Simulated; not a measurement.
# Mn2Cr4O8, r2SCAN: a self-consistent calculation at fixed positions

Program: an electronic-structure code (development build), plane waves with its own PAW datasets. The cell is disordered. It was generated, and needn't be a real material.

## Input

Lengths are in Å, energies in eV and positions fractional. Keys for the starting density, mixing and convergence are left out.

```yaml
crystal:
  lattice:
    - [5.729922, -0.355344, -0.215838]
    - [-0.384358, 5.705186, 0.034762]
    - [0.666135, -0.650586, 5.120477]
  atoms:
    - { symbol: Mn, position: [0.230597, 0.392044, 0.53439] }
    - { symbol: Mn, position: [0.406529, 0.795585, 0.884605] }
    - { symbol: Cr, position: [0.805802, 0.573274, 0.695655] }
    - { symbol: Cr, position: [0.436422, 0.333225, 0.981705] }
    - { symbol: Cr, position: [0.552756, 0.758817, 0.361963] }
    - { symbol: Cr, position: [0.794729, 0.091032, 0.707414] }
    - { symbol: O, position: [0.279746, 0.995479, 0.286992] }
    - { symbol: O, position: [0.065352, 0.852175, 0.507601] }
    - { symbol: O, position: [0.734058, 0.065835, 0.145828] }
    - { symbol: O, position: [0.587637, 0.28308, 0.359311] }
    - { symbol: O, position: [0.967984, 0.693762, 0.209605] }
    - { symbol: O, position: [0.085576, 0.173242, 0.171551] }
    - { symbol: O, position: [0.034213, 0.886671, 0.89258] }
    - { symbol: O, position: [0.924113, 0.404799, 0.028974] }
kpoints:
  mp_grid: { grid: [3, 3, 4], shift: [0.5, 0.0, 0.5] }
magnetization:
  spin_polarized: false
scf:
  occupations: { method: fermi_dirac, width: 0.1013 }
  lower_state_search: "off"
hamiltonian:
  pseudopotentials: { kind: paw }
  xc: r2scan
basis:
  ecutwfc: 500
```

## Result

- Free energy: -25848.6020 eV per cell, -1846.3287 eV per atom (its zero depends on the PAW datasets)
- Energy extrapolated to zero smearing: -25848.2532 eV per cell
- Valence electrons: 134
- k-points at the start of the run: 18
- Spin: not polarised

Electrons near each atom are the smooth valence density's integral over a sphere (radii in Å: Mn 1.40, Cr 1.40, O 0.95). The spheres may overlap, only waves up to 11 Å⁻¹ are summed, and the values aren't ionic charges.

| Atom | Electrons |
|---|---|
| Mn 1 | 14.00 |
| Mn 2 | 14.09 |
| Cr 3 | 12.96 |
| Cr 4 | 12.87 |
| Cr 5 | 12.90 |
| Cr 6 | 12.94 |
| O 7 | 5.43 |
| O 8 | 5.40 |
| O 9 | 5.39 |
| O 10 | 5.41 |
| O 11 | 5.34 |
| O 12 | 5.35 |
| O 13 | 5.42 |
| O 14 | 5.38 |

Long-wave Fourier components of the smooth valence density, as the integral over the cell of the density times exp(-iG·r), in electrons:

| h k l | d, Å | Re | Im |
|---|---|---|---|
| 1 0 0 | 5.677 | -5.67 | 2.34 |
| 0 1 0 | 5.632 | 0.14 | 2.65 |
| 0 0 1 | 5.144 | 0.73 | 5.52 |
| 1 -1 0 | 4.257 | 4.48 | 5.77 |
| 0 1 -1 | 4.039 | 8.46 | 2.21 |
| 1 0 1 | 3.981 | -13.0 | 4.12 |
| 1 1 0 | 3.781 | 0.27 | 0.45 |
| 1 0 -1 | 3.663 | 3.74 | -5.88 |
| 0 1 1 | 3.596 | 2.41 | -9.28 |
| 1 -1 1 | 3.553 | -10.4 | -10.4 |
| 1 1 -1 | 3.080 | 12.5 | -9.45 |
| 1 -1 -1 | 3.062 | -4.19 | -3.16 |
| 1 1 1 | 3.015 | 5.84 | 3.23 |
| 2 0 0 | 2.839 | 2.07 | 11.7 |

This state isn't known to be the ground state. Spin polarisation was switched off, and a magnetic state may lie much lower.
